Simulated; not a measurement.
# Si2Gd2, PBE: a self-consistent calculation at fixed positions

Program: an electronic-structure code (development build), plane waves with its own PAW datasets. The cell is a known structure type with other elements put in, then strained and with its atoms displaced. It was generated, and needn't be a real material.

## Input

Lengths are in Å, energies in eV and positions fractional. Keys for the starting density, mixing and convergence are left out.

```yaml
crystal:
  lattice:
    - [-4.109058, -0.10418, 0.017005]
    - [-0.122298, -4.840009, 0.04973]
    - [0.037675, 2.361526, 5.615869]
  atoms:
    - { symbol: Si, position: [0.71135, 0.07285, 0.140389] }
    - { symbol: Si, position: [0.21633, 0.962386, 0.883289] }
    - { symbol: Gd, position: [0.727095, 0.37382, 0.730841] }
    - { symbol: Gd, position: [0.266855, 0.603151, 0.297366] }
kpoints:
  mp_grid: { grid: [5, 4, 3], shift: [0.5, 0.0, 0.5] }
magnetization:
  spin_polarized: false
scf:
  occupations: { method: fermi_dirac }
  lower_state_search: "off"
hamiltonian:
  pseudopotentials: { kind: paw }
  xc: pbe
basis:
  ecutwfc: 420
```

## Result

- Free energy: -19924.1347 eV per cell, -4981.0337 eV per atom (its zero depends on the PAW datasets)
- Energy extrapolated to zero smearing: -19923.2471 eV per cell
- Valence electrons: 44
- k-points at the start of the run: 31
- Spin: not polarised

Electrons near each atom are the smooth valence density's integral over a sphere (radii in Å: Si 1.40, Gd 1.40). The spheres may overlap, only waves up to 11 Å⁻¹ are summed, and the values aren't ionic charges.

| Atom | Electrons |
|---|---|
| Si 1 | 3.21 |
| Si 2 | 3.19 |
| Gd 3 | 15.76 |
| Gd 4 | 15.78 |

Long-wave Fourier components of the smooth valence density, as its integral over the cell times exp(-iG·r), in electrons:

| h k l | d, Å | Re | Im |
|---|---|---|---|
| 0 0 1 | 5.640 | -2.23 | 0.25 |
| 0 1 0 | 4.477 | -16.2 | -1.99 |
| 0 1 -1 | 4.411 | -9.05 | -2.30 |
| 1 0 0 | 4.105 | -3.33 | -0.08 |
| 1 0 1 | 3.331 | -19.4 | 1.86 |
| 1 0 -1 | 3.307 | 20.4 | 1.77 |
| 1 1 0 | 3.103 | 16.9 | 1.58 |
| 1 1 -1 | 3.072 | -18.1 | -3.30 |
| 0 1 1 | 2.998 | 17.6 | -0.43 |
| 1 -1 0 | 2.953 | -12.3 | 0.34 |
| 1 -1 1 | 2.942 | 19.8 | -2.46 |
| 0 1 -2 | 2.939 | 19.7 | 4.91 |
| 0 0 2 | 2.820 | -18.2 | 3.25 |
| 1 1 1 | 2.465 | 9.42 | 0.06 |

This state isn't known to be the ground state.
